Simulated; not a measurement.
# Ge2Rb2Zn2, r2SCAN: a self-consistent calculation at fixed positions

Program: an electronic-structure code (development build), plane waves with its own PAW datasets. The cell is a known structure type with other elements put in, at an estimated volume. It was generated, and needn't be a real material.

## Input

Lengths are in Å, energies in eV and positions fractional. Keys for the starting density, mixing and convergence are left out.

```yaml
crystal:
  lattice:
    - [4.597462, 0.0, 0.0]
    - [-2.298731, 3.981524, 0.0]
    - [0.0, 0.0, 9.959277]
  atoms:
    - { symbol: Ge, position: [0.3333, 0.6667, 0.25] }
    - { symbol: Ge, position: [0.6666, 0.3333, 0.75] }
    - { symbol: Rb, position: [0.0, 0.0, 0.0] }
    - { symbol: Rb, position: [0.0, 0.0, 0.5] }
    - { symbol: Zn, position: [0.3333, 0.6667, 0.75] }
    - { symbol: Zn, position: [0.6666, 0.3333, 0.25] }
kpoints:
  mp_grid: { grid: [5, 5, 2], shift: [0.0, 0.0, 0.5] }
magnetization:
  spin_polarized: false
scf:
  occupations: { method: methfessel_paxton, width: 0.084 }
  lower_state_search: "off"
hamiltonian:
  pseudopotentials: { kind: paw }
  xc: r2scan
basis:
  ecutwfc: 500
```

## Result

- Free energy: -21812.6905 eV per cell, -3635.4484 eV per atom (its zero depends on the PAW datasets)
- Energy extrapolated to zero smearing: -21812.6877 eV per cell
- Valence electrons: 70
- k-points at the start of the run: 9
- Spin: not polarised

Electrons near each atom are the smooth valence density's integral over a sphere (radii in Å: Ge 1.40, Rb 1.40, Zn 1.40). The spheres may overlap, only waves up to 11 Å⁻¹ are summed, and the values aren't ionic charges.

| Atom | Electrons |
|---|---|
| Ge 1 | 12.71 |
| Ge 2 | 12.71 |
| Rb 3 | 7.46 |
| Rb 4 | 7.46 |
| Zn 5 | 11.07 |
| Zn 6 | 11.07 |

Long-wave Fourier components of the smooth valence density, as its integral over the cell times exp(-iG·r), in electrons:

| h k l | d, Å | Re | Im |
|---|---|---|---|
| 0 0 2 | 4.980 | -31.9 | 0.00 |
| 0 1 0 | 3.982 | -9.58 | 0.00 |
| 1 0 0 | 3.982 | -9.59 | -0.01 |
| 1 -1 0 | 3.982 | -9.59 | -0.01 |
| 0 1 1 | 3.697 | 2.55 | 0.00 |
| 0 1 -1 | 3.697 | -2.55 | 0.00 |
| 1 0 1 | 3.697 | -2.55 | 0.00 |
| 1 0 -1 | 3.697 | 2.55 | 0.00 |
| 1 -1 1 | 3.697 | 2.55 | 0.00 |
| 1 -1 -1 | 3.697 | -2.55 | 0.00 |
| 0 1 2 | 3.110 | 27.2 | 0.00 |
| 0 1 -2 | 3.110 | 27.2 | 0.00 |
| 1 0 2 | 3.110 | 27.2 | 0.01 |
| 1 0 -2 | 3.110 | 27.2 | 0.01 |

This state isn't known to be the ground state.
